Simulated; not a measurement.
# Rb2NaCrF6, PBE: a self-consistent calculation at fixed positions

Program: an electronic-structure code (development build), plane waves with its own PAW datasets. The cell is a slab in vacuum. It was generated, and needn't be a real material.

## Input

Lengths are in Å, energies in eV and positions fractional. Keys for the starting density, mixing and convergence are left out.

```yaml
crystal:
  lattice:
    - [6.133657, 0.0, 0.0]
    - [2.951328, 5.197326, 0.0]
    - [0.0, 0.0, 12.244724]
  atoms:
    - { symbol: Rb, position: [0.405241, 0.324229, 0.150154] }
    - { symbol: Rb, position: [0.050451, 0.008031, 0.357337] }
    - { symbol: Na, position: [0.739905, 0.659097, 0.270287] }
    - { symbol: Cr, position: [0.05764, 0.0027, 0.053483] }
    - { symbol: F, position: [0.842071, 0.348309, 0.129569] }
    - { symbol: F, position: [0.34904, 0.836834, 0.140319] }
    - { symbol: F, position: [0.540538, 0.012104, 0.349972] }
    - { symbol: F, position: [0.127775, 0.469586, 0.358863] }
    - { symbol: F, position: [0.551654, 0.44972, 0.3603] }
    - { symbol: F, position: [0.905594, 0.878858, 0.145847] }
kpoints:
  mp_grid: { grid: [4, 4, 1], shift: [0.0, 0.5, 0.0] }
magnetization:
  spin_polarized: false
scf:
  occupations: { method: fermi_dirac }
  lower_state_search: "off"
hamiltonian:
  pseudopotentials: { kind: paw }
  xc: pbe
basis:
  ecutwfc: 420
```

## Result

- Free energy: -16249.7996 eV per cell, -1624.9800 eV per atom (its zero depends on the PAW datasets)
- Energy extrapolated to zero smearing: -16249.5060 eV per cell
- Valence electrons: 83
- k-points at the start of the run: 8
- Spin: not polarised

Electrons near each atom are the smooth valence density's integral over a sphere (radii in Å: Rb 1.40, Na 1.40, Cr 1.40, F 0.96). The spheres may overlap, only waves up to 11 Å⁻¹ are summed, and the values aren't ionic charges.

| Atom | Electrons |
|---|---|
| Rb 1 | 7.46 |
| Rb 2 | 7.44 |
| Na 3 | 8.41 |
| Cr 4 | 13.49 |
| F 5 | 6.64 |
| F 6 | 6.67 |
| F 7 | 6.59 |
| F 8 | 6.56 |
| F 9 | 6.55 |
| F 10 | 6.69 |

Long-wave Fourier components of the smooth valence density, as the integral over the cell of the density times exp(-iG·r), in electrons:

| h k l | d, Å | Re | Im |
|---|---|---|---|
| 0 0 1 | 12.245 | 11.3 | -59.0 |
| 0 0 2 | 6.122 | -10.2 | -5.42 |
| 1 0 0 | 5.334 | 8.40 | 0.77 |
| 1 1 0 | 5.231 | 11.2 | -4.61 |
| 0 1 0 | 5.197 | 9.18 | 1.14 |
| 1 0 1 | 4.890 | 15.4 | -3.43 |
| 1 0 -1 | 4.890 | 7.68 | -1.28 |
| 1 1 1 | 4.810 | 11.6 | -8.01 |
| 1 1 -1 | 4.810 | 15.7 | -4.06 |
| 0 1 1 | 4.784 | 14.8 | -0.48 |
| 0 1 -1 | 4.784 | 9.81 | 2.33 |
| 0 0 3 | 4.082 | 9.19 | -24.0 |
| 1 0 2 | 4.022 | 8.77 | -17.7 |
| 1 0 -2 | 4.022 | 10.8 | 0.05 |

This state isn't known to be the ground state. Spin polarisation was switched off, and a magnetic state may lie much lower.
